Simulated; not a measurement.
# FeTa2S4, PBEsol +U: a self-consistent calculation at fixed positions

Program: an electronic-structure code (development build), plane waves with its own PAW datasets. The cell is a known structure type with other elements put in, then strained and with its atoms displaced. It was generated, and needn't be a real material.

## Input

Lengths are in Å, energies in eV and positions fractional. Keys for the starting density, mixing and convergence are left out.

```yaml
crystal:
  lattice:
    - [0.112566, 3.580149, 0.066759]
    - [6.246944, 0.194968, 0.056413]
    - [-3.112856, 1.576895, -5.692529]
  atoms:
    - { symbol: Fe, position: [0.015503, 0.00449, 0.001701] }
    - { symbol: Ta, position: [0.26229, 0.772296, 0.538443] }
    - { symbol: Ta, position: [0.74137, 0.242166, 0.505258] }
    - { symbol: S, position: [0.43475, 0.932434, 0.249728] }
    - { symbol: S, position: [0.627922, 0.049726, 0.742816] }
    - { symbol: S, position: [0.889861, 0.449257, 0.216261] }
    - { symbol: S, position: [0.155074, 0.524481, 0.7469] }
kpoints:
  mp_grid: { grid: [5, 4, 3], shift: [0.0, 0.0, 0.5] }
magnetization:
  spin_polarized: true
scf:
  occupations: { method: fermi_dirac, width: 0.1177 }
hamiltonian:
  pseudopotentials: { kind: paw }
  xc: pbesol
  hubbard:
    projectors: all-electron-ortho-atomic
    sites: [{ species: Fe, l: d, u: 1.8, j: 0.95 }]
    double_counting: amf
basis:
  ecutwfc: 420
```

## Result

- Free energy: -27606.0361 eV per cell, -3943.7194 eV per atom (its zero depends on the PAW datasets)
- Energy extrapolated to zero smearing: -27605.9333 eV per cell
- Valence electrons: 66
- k-points at the start of the run: 31
- Spin: collinear
- Total spin moment of the cell: about 2.4 μB

Electrons near each atom are the smooth valence density's integral over a sphere (radii in Å: Fe 1.40, Ta 1.40, S 1.32). The spheres may overlap, only waves up to 11 Å⁻¹ are summed, and the values aren't ionic charges. The spin moments are the program's own, from other spheres that don't overlap.

| Atom | Electrons | Spin moment, μB |
|---|---|---|
| Fe 1 | 15.48 | 2.37 |
| Ta 2 | 11.28 | -0.07 |
| Ta 3 | 11.26 | -0.04 |
| S 4 | 5.46 | 0.02 |
| S 5 | 5.69 | 0.02 |
| S 6 | 5.27 | 0.00 |
| S 7 | 5.50 | 0.01 |

Eigenvalues of the Hubbard occupation matrices (spin up; spin down):

- Fe 1 3d: 0.82 0.92 0.94 0.96 0.98; 0.12 0.15 0.23 0.76 0.88

Long-wave Fourier components of the smooth valence density, as its integral over the cell times exp(-iG·r), in electrons:

| h k l | d, Å | Re | Im |
|---|---|---|---|
| 0 0 1 | 5.694 | -5.47 | 2.76 |
| 0 1 -1 | 5.506 | 12.2 | -0.43 |
| 0 1 0 | 5.436 | 15.7 | -0.75 |
| 1 0 0 | 3.447 | 10.3 | -0.79 |
| 1 0 1 | 3.373 | 16.2 | -1.19 |
| 0 1 -2 | 3.265 | 10.7 | -1.41 |
| 0 1 1 | 3.221 | 9.06 | -0.12 |
| 1 1 0 | 3.187 | 19.5 | -1.62 |
| 0 2 -1 | 3.119 | 19.4 | -0.38 |
| 1 -1 1 | 3.020 | 20.0 | -1.64 |
| 0 0 2 | 2.847 | 13.2 | -4.84 |
| 1 1 -1 | 2.832 | 6.59 | -3.64 |
| 0 2 -2 | 2.753 | -8.00 | -2.51 |
| 1 1 1 | 2.733 | -7.73 | 0.89 |

This state isn't known to be the ground state.
